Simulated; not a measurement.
# La2Cu8Sb6, PBE: a self-consistent calculation at fixed positions

Program: an electronic-structure code (development build), plane waves with its own PAW datasets. The cell is a known structure type with other elements put in, at an estimated volume. It was generated, and needn't be a real material.

## Input

Lengths are in Å, energies in eV and positions fractional. Keys for the starting density, mixing and convergence are left out.

```yaml
crystal:
  lattice:
    - [6.186686, 0.0, 0.0]
    - [0.0, 6.186686, 0.0]
    - [0.0, 0.0, 7.859349]
  atoms:
    - { symbol: La, position: [0.25, 0.25, 0.02013] }
    - { symbol: La, position: [0.75, 0.75, 0.97987] }
    - { symbol: Cu, position: [0.48269, 0.01731, 0.67259] }
    - { symbol: Cu, position: [0.48269, 0.48269, 0.67259] }
    - { symbol: Cu, position: [0.01731, 0.48269, 0.67259] }
    - { symbol: Cu, position: [0.01731, 0.01731, 0.67259] }
    - { symbol: Cu, position: [0.98269, 0.98269, 0.32741] }
    - { symbol: Cu, position: [0.98269, 0.51731, 0.32741] }
    - { symbol: Cu, position: [0.51731, 0.51731, 0.32741] }
    - { symbol: Cu, position: [0.51731, 0.98269, 0.32741] }
    - { symbol: Sb, position: [0.75, 0.25, 0.8466] }
    - { symbol: Sb, position: [0.25, 0.75, 0.8466] }
    - { symbol: Sb, position: [0.25, 0.75, 0.1534] }
    - { symbol: Sb, position: [0.75, 0.25, 0.1534] }
    - { symbol: Sb, position: [0.25, 0.25, 0.4756] }
    - { symbol: Sb, position: [0.75, 0.75, 0.5244] }
kpoints:
  mp_grid: { grid: [3, 3, 3], shift: [0.0, 0.0, 0.0] }
magnetization:
  spin_polarized: false
scf:
  occupations: { method: fermi_dirac }
  lower_state_search: "off"
hamiltonian:
  pseudopotentials: { kind: paw }
  xc: pbe
basis:
  ecutwfc: 420
```

## Result

- Free energy: -104409.7609 eV per cell, -6525.6101 eV per atom (its zero depends on the PAW datasets)
- Energy extrapolated to zero smearing: -104409.6733 eV per cell
- Valence electrons: 264
- k-points at the start of the run: 6
- Spin: not polarised

Electrons near each atom are the smooth valence density's integral over a sphere (radii in Å: La 1.40, Cu 1.40, Sb 1.40). The spheres may overlap, only waves up to 11 Å⁻¹ are summed, and the values aren't ionic charges.

| Atom | Electrons |
|---|---|
| La 1 | 8.29 |
| La 2 | 8.29 |
| Cu 3 | 18.66 |
| Cu 4 | 18.66 |
| Cu 5 | 18.66 |
| Cu 6 | 18.66 |
| Cu 7 | 18.66 |
| Cu 8 | 18.66 |
| Cu 9 | 18.66 |
| Cu 10 | 18.66 |
| Sb 11 | 13.57 |
| Sb 12 | 13.57 |
| Sb 13 | 13.57 |
| Sb 14 | 13.57 |
| Sb 15 | 13.48 |
| Sb 16 | 13.48 |

Long-wave Fourier components of the smooth valence density, as its integral over the cell times exp(-iG·r), in electrons:

| h k l | d, Å | Re | Im |
|---|---|---|---|
| 0 0 1 | 7.859 | -45.5 | 0.00 |
| 0 1 1 | 4.861 | 7.57 | 0.00 |
| 0 1 -1 | 4.861 | -7.57 | 0.00 |
| 1 0 1 | 4.861 | 7.57 | 0.00 |
| 1 0 -1 | 4.861 | -7.57 | 0.00 |
| 1 1 0 | 4.375 | 8.09 | 0.00 |
| 1 -1 0 | 4.375 | -8.09 | 0.00 |
| 0 0 2 | 3.930 | -55.8 | 0.00 |
| 1 1 1 | 3.822 | 34.5 | 0.00 |
| 1 1 -1 | 3.822 | 34.5 | 0.00 |
| 1 -1 1 | 3.822 | -34.5 | 0.00 |
| 1 -1 -1 | 3.822 | -34.5 | 0.00 |
| 0 1 2 | 3.317 | -7.51 | 0.00 |
| 0 1 -2 | 3.317 | 7.51 | 0.00 |

This state isn't known to be the ground state.
